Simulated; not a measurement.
# CaNb3, PBE0: a self-consistent calculation at fixed positions

Program: an electronic-structure code (development build), plane waves with its own PAW datasets. The cell is a known structure type with other elements put in, then strained and with its atoms displaced. It was generated, and needn't be a real material.

## Input

Lengths are in Å, energies in eV and positions fractional. Keys for the starting density, mixing and convergence are left out.

```yaml
crystal:
  lattice:
    - [4.252746, 0.006444, 0.000875]
    - [0.006444, 4.248613, -0.000917]
    - [0.000875, -0.000917, 4.247923]
  atoms:
    - { symbol: Ca, position: [0.990946, 0.077164, 0.030812] }
    - { symbol: Nb, position: [0.00624, 0.529397, 0.466979] }
    - { symbol: Nb, position: [0.545888, 0.98851, 0.53656] }
    - { symbol: Nb, position: [0.47289, 0.511528, 0.998668] }
kpoints:
  mp_grid: { grid: [3, 3, 3], shift: [0, 0, 0] }
magnetization:
  spin_polarized: false
scf:
  occupations: { method: fermi_dirac }
hamiltonian:
  pseudopotentials: { kind: paw }
  xc: pbe0
basis:
  ecutwfc: 420
```

## Result

The hybrid ran on the mesh above. Its free energy and density were then corrected to a 4×4×4 mesh, by adding the change that a PBE run showed between the two meshes.

- Free energy: -15475.1946 eV per cell, -3868.7987 eV per atom (its zero depends on the PAW datasets)
- Valence electrons: 49
- k-points at the start of the run: 14
- Spin: not polarised

Electrons near each atom are the smooth valence density's integral over a sphere (radii in Å: Ca 1.40, Nb 1.40). The spheres may overlap, only waves up to 11 Å⁻¹ are summed, and the values aren't ionic charges.

| Atom | Electrons |
|---|---|
| Ca 1 | 8.98 |
| Nb 2 | 11.40 |
| Nb 3 | 11.36 |
| Nb 4 | 11.38 |

Long-wave Fourier components of the smooth valence density, as its integral over the cell times exp(-iG·r), in electrons:

| h k l | d, Å | Re | Im |
|---|---|---|---|
| 1 0 0 | 4.253 | -1.46 | 1.11 |
| 0 1 0 | 4.249 | -2.65 | -0.30 |
| 0 0 1 | 4.248 | -1.65 | -1.11 |
| 1 1 0 | 3.010 | -1.33 | 1.29 |
| 1 0 1 | 3.006 | -1.86 | -6.48 |
| 1 0 -1 | 3.005 | -0.98 | 1.54 |
| 0 1 -1 | 3.005 | -1.52 | -5.69 |
| 0 1 1 | 3.003 | -2.26 | -1.87 |
| 1 -1 0 | 3.001 | -1.58 | 5.94 |
| 1 1 -1 | 2.456 | 19.5 | -2.72 |
| 1 1 1 | 2.456 | 18.7 | -4.44 |
| 1 -1 1 | 2.452 | 18.5 | 1.77 |
| 1 -1 -1 | 2.450 | 18.6 | 3.30 |
| 2 0 0 | 2.126 | 15.4 | -0.77 |

This state isn't known to be the ground state.
